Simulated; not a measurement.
# Si6Ag6Sr3, PBE: a self-consistent calculation at fixed positions

Program: an electronic-structure code (development build), plane waves with its own PAW datasets. The cell is a slab in vacuum. It was generated, and needn't be a real material.

## Input

Lengths are in Å, energies in eV and positions fractional. Keys for the starting density, mixing and convergence are left out.

```yaml
crystal:
  lattice:
    - [6.092719, 0.0, 0.0]
    - [1.587051, -4.210847, 0.0]
    - [0.0, 0.0, 20.28587]
  atoms:
    - { symbol: Si, position: [0.394207, 0.361778, 0.104645] }
    - { symbol: Si, position: [0.714371, 0.187047, 0.293332] }
    - { symbol: Si, position: [0.003794, 0.065919, 0.492844] }
    - { symbol: Si, position: [0.995613, 0.534558, 0.134326] }
    - { symbol: Si, position: [0.327419, 0.466271, 0.342574] }
    - { symbol: Si, position: [0.614696, 0.291624, 0.542141] }
    - { symbol: Ag, position: [0.810007, 0.153263, 0.172659] }
    - { symbol: Ag, position: [0.046389, 0.024236, 0.3685] }
    - { symbol: Ag, position: [0.332414, 0.974989, 0.57137] }
    - { symbol: Ag, position: [0.620794, 0.76208, 0.070062] }
    - { symbol: Ag, position: [0.94556, 0.586364, 0.282056] }
    - { symbol: Ag, position: [0.26264, 0.473255, 0.468137] }
    - { symbol: Sr, position: [0.031636, 0.957475, 0.018591] }
    - { symbol: Sr, position: [0.368551, 0.849263, 0.216109] }
    - { symbol: Sr, position: [0.620665, 0.711844, 0.419462] }
kpoints:
  mp_grid: { grid: [3, 4, 1], shift: [0.5, 0.0, 0.0] }
magnetization:
  spin_polarized: false
scf:
  occupations: { method: fermi_dirac }
  lower_state_search: "off"
hamiltonian:
  pseudopotentials: { kind: paw }
  xc: pbe
basis:
  ecutwfc: 420
```

## Result

- Free energy: -59990.6373 eV per cell, -3999.3758 eV per atom (its zero depends on the PAW datasets)
- Energy extrapolated to zero smearing: -59990.5272 eV per cell
- Valence electrons: 168
- k-points at the start of the run: 7
- Spin: not polarised

Electrons near each atom are the smooth valence density's integral over a sphere (radii in Å: Si 1.40, Ag 1.40, Sr 1.40). The spheres may overlap, only waves up to 11 Å⁻¹ are summed, and the values aren't ionic charges.

| Atom | Electrons |
|---|---|
| Si 1 | 3.24 |
| Si 2 | 3.43 |
| Si 3 | 3.27 |
| Si 4 | 3.37 |
| Si 5 | 3.37 |
| Si 6 | 3.11 |
| Ag 7 | 18.19 |
| Ag 8 | 18.24 |
| Ag 9 | 17.99 |
| Ag 10 | 18.11 |
| Ag 11 | 18.17 |
| Ag 12 | 18.19 |
| Sr 13 | 8.00 |
| Sr 14 | 8.06 |
| Sr 15 | 8.11 |

Long-wave Fourier components of the smooth valence density, as its integral over the cell times exp(-iG·r), in electrons:

| h k l | d, Å | Re | Im |
|---|---|---|---|
| 0 0 1 | 20.286 | -28.1 | -79.4 |
| 0 0 2 | 10.143 | 19.3 | -12.7 |
| 0 0 3 | 6.762 | -8.91 | -10.1 |
| 1 0 0 | 5.701 | 12.0 | -4.67 |
| 1 0 1 | 5.489 | 17.1 | 15.8 |
| 1 0 -1 | 5.489 | -21.6 | 62.9 |
| 0 0 4 | 5.072 | 0.44 | -17.7 |
| 1 0 2 | 4.970 | -10.7 | 2.49 |
| 1 0 -2 | 4.970 | -35.3 | -50.0 |
| 1 0 3 | 4.359 | 29.3 | 9.43 |
| 1 0 -3 | 4.359 | 9.63 | -0.98 |
| 0 1 0 | 4.211 | 16.7 | 14.7 |
| 1 1 0 | 4.160 | 3.85 | -14.5 |
| 0 1 1 | 4.123 | 9.51 | 10.5 |

This state isn't known to be the ground state.
